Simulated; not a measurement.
# Ca2H2Br2, PBE: a self-consistent calculation at fixed positions

Program: an electronic-structure code (development build), plane waves with its own PAW datasets. The cell is strained, with displaced atoms. It was generated, and needn't be a real material.

## Input

Lengths are in Å, energies in eV and positions fractional. Keys for the starting density, mixing and convergence are left out.

```yaml
crystal:
  lattice:
    - [3.764522, 0.03143, -0.013226]
    - [0.03143, 3.768168, -0.009903]
    - [-0.02712, -0.020307, 7.633263]
  atoms:
    - { symbol: Ca, position: [0.009746, 0.494132, 0.136715] }
    - { symbol: Ca, position: [0.495133, 0.004563, 0.864106] }
    - { symbol: H, position: [0.00655, 0.993693, 0.996785] }
    - { symbol: H, position: [0.484198, 0.491109, 0.008717] }
    - { symbol: Br, position: [0.005188, 0.499907, 0.660134] }
    - { symbol: Br, position: [0.495571, 0.010291, 0.335778] }
kpoints:
  mp_grid: { grid: [5, 5, 3], shift: [0.0, 0.0, 0.0] }
magnetization:
  spin_polarized: false
scf:
  occupations: { method: fermi_dirac }
  lower_state_search: "off"
hamiltonian:
  pseudopotentials: { kind: paw }
  xc: pbe
basis:
  ecutwfc: 420
```

## Result

- Free energy: -9239.2494 eV per cell, -1539.8749 eV per atom (its zero depends on the PAW datasets)
- Energy extrapolated to zero smearing: -9239.2494 eV per cell
- Valence electrons: 36
- k-points at the start of the run: 38
- Spin: not polarised

Electrons near each atom are the smooth valence density's integral over a sphere (radii in Å: Ca 1.40, H 0.66, Br 1.40). The spheres may overlap, only waves up to 11 Å⁻¹ are summed, and the values aren't ionic charges.

| Atom | Electrons |
|---|---|
| Ca 1 | 8.55 |
| Ca 2 | 8.53 |
| H 3 | 0.72 |
| H 4 | 0.73 |
| Br 5 | 6.11 |
| Br 6 | 6.11 |

Long-wave Fourier components of the smooth valence density, as its integral over the cell times exp(-iG·r), in electrons:

| h k l | d, Å | Re | Im |
|---|---|---|---|
| 0 0 1 | 7.633 | 7.10 | -0.15 |
| 0 0 2 | 3.817 | -3.78 | -0.16 |
| 0 1 0 | 3.768 | -0.01 | -0.72 |
| 1 0 0 | 3.764 | 0.00 | -0.99 |
| 0 1 -1 | 3.386 | 0.35 | -3.47 |
| 1 0 -1 | 3.385 | 0.03 | 2.78 |
| 0 1 1 | 3.372 | -0.14 | 3.15 |
| 1 0 1 | 3.367 | -0.23 | -3.57 |
| 1 0 -2 | 2.689 | 0.23 | 14.1 |
| 0 1 -2 | 2.688 | -0.12 | -14.2 |
| 1 1 0 | 2.685 | -13.2 | 0.38 |
| 0 1 2 | 2.674 | 0.04 | 14.3 |
| 1 0 2 | 2.671 | -0.12 | -13.9 |
| 1 -1 0 | 2.641 | -12.8 | 0.04 |

This state isn't known to be the ground state.
